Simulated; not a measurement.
# Ag4Hg4Be4S4, PBE: a self-consistent calculation at fixed positions

Program: an electronic-structure code (development build), plane waves with its own PAW datasets. The cell is a known structure type with other elements put in, then strained and with its atoms displaced. It was generated, and needn't be a real material.

## Input

Lengths are in Å, energies in eV and positions fractional. Keys for the starting density, mixing and convergence are left out.

```yaml
crystal:
  lattice:
    - [8.634858, -0.075491, -0.142298]
    - [-0.034539, 3.976902, 0.013808]
    - [-0.137958, 0.02926, 8.617875]
  atoms:
    - { symbol: Ag, position: [0.072866, 0.00258, 0.203356] }
    - { symbol: Ag, position: [0.433712, 0.002558, 0.202488] }
    - { symbol: Ag, position: [0.569201, 0.979457, 0.797631] }
    - { symbol: Ag, position: [0.937352, 0.021712, 0.793807] }
    - { symbol: Hg, position: [0.991963, 0.502212, 0.49721] }
    - { symbol: Hg, position: [0.504857, 0.500881, 0.505674] }
    - { symbol: Be, position: [0.250234, 0.985596, 0.474609] }
    - { symbol: Be, position: [0.748676, 0.010199, 0.528977] }
    - { symbol: Be, position: [0.250762, 0.999474, 0.989136] }
    - { symbol: Be, position: [0.745545, 0.009382, 0.006678] }
    - { symbol: Hg, position: [0.253782, 0.502865, 0.758003] }
    - { symbol: Hg, position: [0.749478, 0.502854, 0.237896] }
    - { symbol: S, position: [0.015567, 0.505854, 0.745082] }
    - { symbol: S, position: [0.480688, 0.50463, 0.73761] }
    - { symbol: S, position: [0.524992, 0.500561, 0.265309] }
    - { symbol: S, position: [0.98452, 0.503461, 0.259955] }
kpoints:
  mp_grid: { grid: [2, 5, 2], shift: [0.5, 0.0, 0.5] }
magnetization:
  spin_polarized: false
scf:
  occupations: { method: fermi_dirac }
  lower_state_search: "off"
hamiltonian:
  pseudopotentials: { kind: paw }
  xc: pbe
basis:
  ecutwfc: 420
```

## Result

- Free energy: -89569.4713 eV per cell, -5598.0920 eV per atom (its zero depends on the PAW datasets)
- Energy extrapolated to zero smearing: -89569.3537 eV per cell
- Valence electrons: 188
- k-points at the start of the run: 10
- Spin: not polarised

Electrons near each atom are the smooth valence density's integral over a sphere (radii in Å: Ag 1.40, Hg 1.40, Be 1.31, S 1.32). The spheres may overlap, only waves up to 11 Å⁻¹ are summed, and the values aren't ionic charges.

| Atom | Electrons |
|---|---|
| Ag 1 | 18.48 |
| Ag 2 | 18.46 |
| Ag 3 | 18.54 |
| Ag 4 | 18.57 |
| Hg 5 | 19.27 |
| Hg 6 | 19.37 |
| Be 7 | 1.33 |
| Be 8 | 1.36 |
| Be 9 | 1.48 |
| Be 10 | 1.49 |
| Hg 11 | 19.47 |
| Hg 12 | 19.53 |
| S 13 | 6.57 |
| S 14 | 6.97 |
| S 15 | 6.79 |
| S 16 | 6.68 |

Long-wave Fourier components of the smooth valence density, as its integral over the cell times exp(-iG·r), in electrons:

| h k l | d, Å | Re | Im |
|---|---|---|---|
| 1 0 0 | 8.630 | -0.56 | 0.95 |
| 0 0 1 | 8.614 | -15.7 | 0.54 |
| 1 0 -1 | 6.198 | -10.2 | -0.65 |
| 1 0 1 | 6.000 | 9.78 | -1.99 |
| 2 0 0 | 4.315 | 51.6 | -0.75 |
| 0 0 2 | 4.307 | -62.7 | -1.42 |
| 0 1 0 | 3.976 | -12.0 | 0.55 |
| 2 0 -1 | 3.909 | -19.9 | -2.54 |
| 1 0 -2 | 3.905 | 9.12 | 0.09 |
| 2 0 1 | 3.809 | -22.3 | 0.08 |
| 1 0 2 | 3.805 | -9.33 | 3.06 |
| 1 -1 0 | 3.635 | 0.37 | 1.28 |
| 0 1 1 | 3.619 | 43.4 | -0.87 |
| 0 1 -1 | 3.602 | 44.1 | -0.01 |

This state isn't known to be the ground state.
